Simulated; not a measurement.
# Yb2H2Br2, PBEsol: a self-consistent calculation at fixed positions

Program: an electronic-structure code (development build), plane waves with its own PAW datasets. The cell is a known structure type with other elements put in, then strained and with its atoms displaced. It was generated, and needn't be a real material.

## Input

Lengths are in Å, energies in eV and positions fractional. Keys for the starting density, mixing and convergence are left out.

```yaml
crystal:
  lattice:
    - [3.973299, 0.089157, -0.035599]
    - [0.089157, 4.078428, -0.033494]
    - [-0.061006, -0.057397, 6.873943]
  atoms:
    - { symbol: Yb, position: [0.005596, 0.497973, 0.168963] }
    - { symbol: Yb, position: [0.466798, 0.066857, 0.855804] }
    - { symbol: H, position: [0.947259, 0.998471, 0.033925] }
    - { symbol: H, position: [0.507083, 0.451004, 0.988223] }
    - { symbol: Br, position: [0.071637, 0.543542, 0.660656] }
    - { symbol: Br, position: [0.451992, 0.029834, 0.314295] }
kpoints:
  mp_grid: { grid: [5, 5, 3], shift: [0.0, 0.5, 0.5] }
magnetization:
  spin_polarized: false
scf:
  occupations: { method: methfessel_paxton, width: 0.0396 }
  lower_state_search: "off"
hamiltonian:
  pseudopotentials: { kind: paw }
  xc: pbesol
basis:
  ecutwfc: 420
```

## Result

- Free energy: -32863.8878 eV per cell, -5477.3146 eV per atom (its zero depends on the PAW datasets)
- Energy extrapolated to zero smearing: -32863.8878 eV per cell
- Valence electrons: 64
- k-points at the start of the run: 38
- Spin: not polarised

Electrons near each atom are the smooth valence density's integral over a sphere (radii in Å: Yb 1.40, H 0.66, Br 1.40). The spheres may overlap, only waves up to 11 Å⁻¹ are summed, and the values aren't ionic charges.

| Atom | Electrons |
|---|---|
| Yb 1 | 22.13 |
| Yb 2 | 22.20 |
| H 3 | 0.67 |
| H 4 | 0.72 |
| Br 5 | 6.12 |
| Br 6 | 6.16 |

Long-wave Fourier components of the smooth valence density, as its integral over the cell times exp(-iG·r), in electrons:

| h k l | d, Å | Re | Im |
|---|---|---|---|
| 0 0 1 | 6.872 | 20.7 | -2.45 |
| 0 1 0 | 4.075 | -1.57 | -7.97 |
| 1 0 0 | 3.970 | 0.12 | -7.42 |
| 0 1 -1 | 3.530 | -2.24 | -27.1 |
| 0 1 1 | 3.481 | 5.89 | 16.7 |
| 1 0 -1 | 3.464 | -5.29 | 22.5 |
| 0 0 2 | 3.436 | -15.9 | 1.26 |
| 1 0 1 | 3.412 | 0.24 | -24.4 |
| 1 1 0 | 2.908 | -35.3 | 5.68 |
| 1 -1 0 | 2.783 | -31.6 | -9.25 |
| 1 1 -1 | 2.702 | -10.0 | -0.26 |
| 1 1 1 | 2.656 | -17.2 | 4.03 |
| 0 1 -2 | 2.648 | -2.66 | -28.3 |
| 1 0 -2 | 2.621 | -6.24 | 33.1 |

This state isn't known to be the ground state.
